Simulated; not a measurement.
# FeSnCo2, HSE06: a self-consistent calculation at fixed positions

Program: an electronic-structure code (development build), plane waves with its own PAW datasets. The cell is a known structure type with other elements put in, at an estimated volume. It was generated, and needn't be a real material.

## Input

Lengths are in Å, energies in eV and positions fractional. Keys for the starting density, mixing and convergence are left out.

```yaml
crystal:
  lattice:
    - [0.0, 2.975834, 2.975834]
    - [2.975834, 0.0, 2.975834]
    - [2.975834, 2.975834, 0.0]
  atoms:
    - { symbol: Fe, position: [0.0, 0.0, 0.0] }
    - { symbol: Sn, position: [0.5, 0.5, 0.5] }
    - { symbol: Co, position: [0.25, 0.25, 0.25] }
    - { symbol: Co, position: [0.75, 0.75, 0.75] }
kpoints:
  mp_grid: { grid: [3, 3, 3], shift: [0, 0, 0] }
magnetization:
  spin_polarized: false
scf:
  occupations: { method: gaussian, width: 0.1424 }
hamiltonian:
  pseudopotentials: { kind: paw }
  xc: hse06
basis:
  ecutwfc: 420
```

## Result

The hybrid ran on the mesh above. Its free energy and density were then corrected to a 5×5×5 mesh, by adding the change that a PBE run showed between the two meshes.

- Free energy: -20751.1385 eV per cell, -5187.7846 eV per atom (its zero depends on the PAW datasets)
- Valence electrons: 64
- k-points at the start of the run: 4
- Spin: not polarised

Electrons near each atom are the smooth valence density's integral over a sphere (radii in Å: Fe 1.40, Sn 1.40, Co 1.39). The spheres may overlap, only waves up to 11 Å⁻¹ are summed, and the values aren't ionic charges.

| Atom | Electrons |
|---|---|
| Fe 1 | 15.77 |
| Sn 2 | 12.64 |
| Co 3 | 16.98 |
| Co 4 | 16.98 |

Long-wave Fourier components of the smooth valence density, as its integral over the cell times exp(-iG·r), in electrons:

| h k l | d, Å | Re | Im |
|---|---|---|---|
| 0 0 1 | 3.436 | 3.22 | 0.00 |
| 0 1 0 | 3.436 | 3.22 | 0.00 |
| 1 0 0 | 3.436 | 3.22 | 0.00 |
| 1 1 1 | 3.436 | 3.22 | 0.00 |
| 0 1 1 | 2.976 | -5.76 | 0.00 |
| 1 0 1 | 2.976 | -5.76 | 0.00 |
| 1 1 0 | 2.976 | -5.76 | 0.00 |
| 0 1 -1 | 2.104 | 34.4 | 0.00 |
| 1 0 -1 | 2.104 | 34.4 | 0.00 |
| 1 1 2 | 2.104 | 34.4 | 0.00 |
| 1 2 1 | 2.104 | 34.4 | 0.00 |
| 1 -1 0 | 2.104 | 34.4 | 0.00 |
| 2 1 1 | 2.104 | 34.4 | 0.00 |
| 0 1 2 | 1.794 | 3.01 | 0.00 |

This state isn't known to be the ground state.
